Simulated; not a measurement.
# Yb2Sn6, r2SCAN: a self-consistent calculation at fixed positions

Program: an electronic-structure code (development build), plane waves with its own PAW datasets. The cell matches entry 1541117 of the Crystallography Open Database, at 1.028 times its volume per atom.

## Input

Lengths are in Å, energies in eV and positions fractional. Keys for the starting density, mixing and convergence are left out.

```yaml
crystal:
  lattice:
    - [4.90519822, 4.90519822, 0.0]
    - [0.0, 4.90519822, 4.90519822]
    - [4.90519822, 0.0, 4.90519822]
  atoms:
    - { symbol: Yb, position: [0.0, 0.0, 0.0] }
    - { symbol: Yb, position: [0.5, 0.5, 0.5] }
    - { symbol: Sn, position: [0.0, 0.5, 0.0] }
    - { symbol: Sn, position: [0.5, 0.0, 0.5] }
    - { symbol: Sn, position: [0.0, 0.0, 0.5] }
    - { symbol: Sn, position: [0.5, 0.5, 0.0] }
    - { symbol: Sn, position: [0.0, 0.5, 0.5] }
    - { symbol: Sn, position: [0.5, 0.0, 0.0] }
kpoints:
  mp_grid: { grid: [3, 3, 3], shift: [0.0, 0.0, 0.0] }
magnetization:
  spin_polarized: true
scf:
  occupations: { method: fermi_dirac }
hamiltonian:
  pseudopotentials: { kind: paw }
  xc: r2scan
basis:
  ecutwfc: 500
```

## Result

- Free energy: -63846.4510 eV per cell, -7980.8064 eV per atom (its zero depends on the PAW datasets)
- Energy extrapolated to zero smearing: -63846.3401 eV per cell
- Valence electrons: 132
- k-points at the start of the run: 4
- Spin: collinear, with every site's spin moment under 0.01 μB

Electrons near each atom are the smooth valence density's integral over a sphere (radii in Å: Yb 1.40, Sn 1.40). The spheres may overlap, only waves up to 11 Å⁻¹ are summed, and the values aren't ionic charges.

| Atom | Electrons |
|---|---|
| Yb 1 | 21.94 |
| Yb 2 | 21.94 |
| Sn 3 | 12.12 |
| Sn 4 | 12.12 |
| Sn 5 | 12.12 |
| Sn 6 | 12.12 |
| Sn 7 | 12.12 |
| Sn 8 | 12.12 |

Long-wave Fourier components of the smooth valence density, as its integral over the cell times exp(-iG·r), in electrons:

| h k l | d, Å | Re | Im |
|---|---|---|---|
| 0 1 1 | 4.905 | 18.3 | 0.00 |
| 1 0 1 | 4.905 | 18.3 | 0.00 |
| 1 1 0 | 4.905 | 18.3 | 0.00 |
| 1 2 1 | 3.469 | 17.0 | 0.00 |
| 2 1 1 | 3.469 | 17.0 | 0.00 |
| 0 1 -1 | 3.469 | 17.0 | 0.00 |
| 1 0 -1 | 3.469 | 17.0 | 0.00 |
| 1 1 2 | 3.469 | 17.0 | 0.00 |
| 1 -1 0 | 3.469 | 17.0 | 0.00 |
| 0 0 2 | 2.832 | 78.0 | 0.00 |
| 0 2 0 | 2.832 | 78.0 | 0.00 |
| 2 0 0 | 2.832 | 78.0 | 0.00 |
| 2 2 2 | 2.832 | 78.0 | 0.00 |
| 0 2 2 | 2.453 | 68.6 | 0.00 |

This state isn't known to be the ground state.
